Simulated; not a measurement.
# La2P2, PBE: a self-consistent calculation at fixed positions

Program: an electronic-structure code (development build), plane waves with its own PAW datasets. The cell is strained, with displaced atoms. It was generated, and needn't be a real material.

## Input

Lengths are in Å, energies in eV and positions fractional. Keys for the starting density, mixing and convergence are left out.

```yaml
crystal:
  lattice:
    - [-2.962834, -0.027467, 2.910522]
    - [3.046399, 0.066543, 2.994087]
    - [0.09401, 5.735988, 0.039076]
  atoms:
    - { symbol: La, position: [0.021854, 0.982188, 0.986946] }
    - { symbol: La, position: [0.501645, 0.494056, 0.528386] }
    - { symbol: P, position: [0.990431, 0.04068, 0.447885] }
    - { symbol: P, position: [0.475625, 0.504845, 0.981804] }
kpoints:
  mp_grid: { grid: [4, 4, 3], shift: [0.0, 0.5, 0.0] }
magnetization:
  spin_polarized: false
scf:
  occupations: { method: fermi_dirac }
  lower_state_search: "off"
hamiltonian:
  pseudopotentials: { kind: paw }
  xc: pbe
basis:
  ecutwfc: 420
```

## Result

- Free energy: -14017.0121 eV per cell, -3504.2530 eV per atom (its zero depends on the PAW datasets)
- Energy extrapolated to zero smearing: -14017.0058 eV per cell
- Valence electrons: 32
- k-points at the start of the run: 24
- Spin: not polarised

Electrons near each atom are the smooth valence density's integral over a sphere (radii in Å: La 1.40, P 1.39). The spheres may overlap, only waves up to 11 Å⁻¹ are summed, and the values aren't ionic charges.

| Atom | Electrons |
|---|---|
| La 1 | 8.30 |
| La 2 | 8.30 |
| P 3 | 4.63 |
| P 4 | 4.69 |

Long-wave Fourier components of the smooth valence density, as its integral over the cell times exp(-iG·r), in electrons:

| h k l | d, Å | Re | Im |
|---|---|---|---|
| 0 0 1 | 5.734 | 0.28 | 1.26 |
| 0 1 0 | 4.269 | -0.15 | -0.25 |
| 1 0 0 | 4.152 | -0.04 | -1.10 |
| 0 1 1 | 3.478 | 4.99 | -0.13 |
| 1 0 -1 | 3.384 | 4.88 | 0.30 |
| 0 1 -1 | 3.373 | 5.25 | 2.89 |
| 1 0 1 | 3.342 | 5.08 | -2.70 |
| 1 -1 0 | 3.003 | 11.6 | -0.18 |
| 1 1 0 | 2.951 | 11.4 | -0.13 |
| 0 0 2 | 2.867 | 9.97 | 0.82 |
| 1 -1 -1 | 2.695 | -0.14 | -1.40 |
| 1 1 1 | 2.638 | 0.02 | 0.85 |
| 1 -1 1 | 2.626 | 0.22 | -0.16 |
| 1 1 -1 | 2.611 | 0.23 | -0.34 |

This state isn't known to be the ground state.
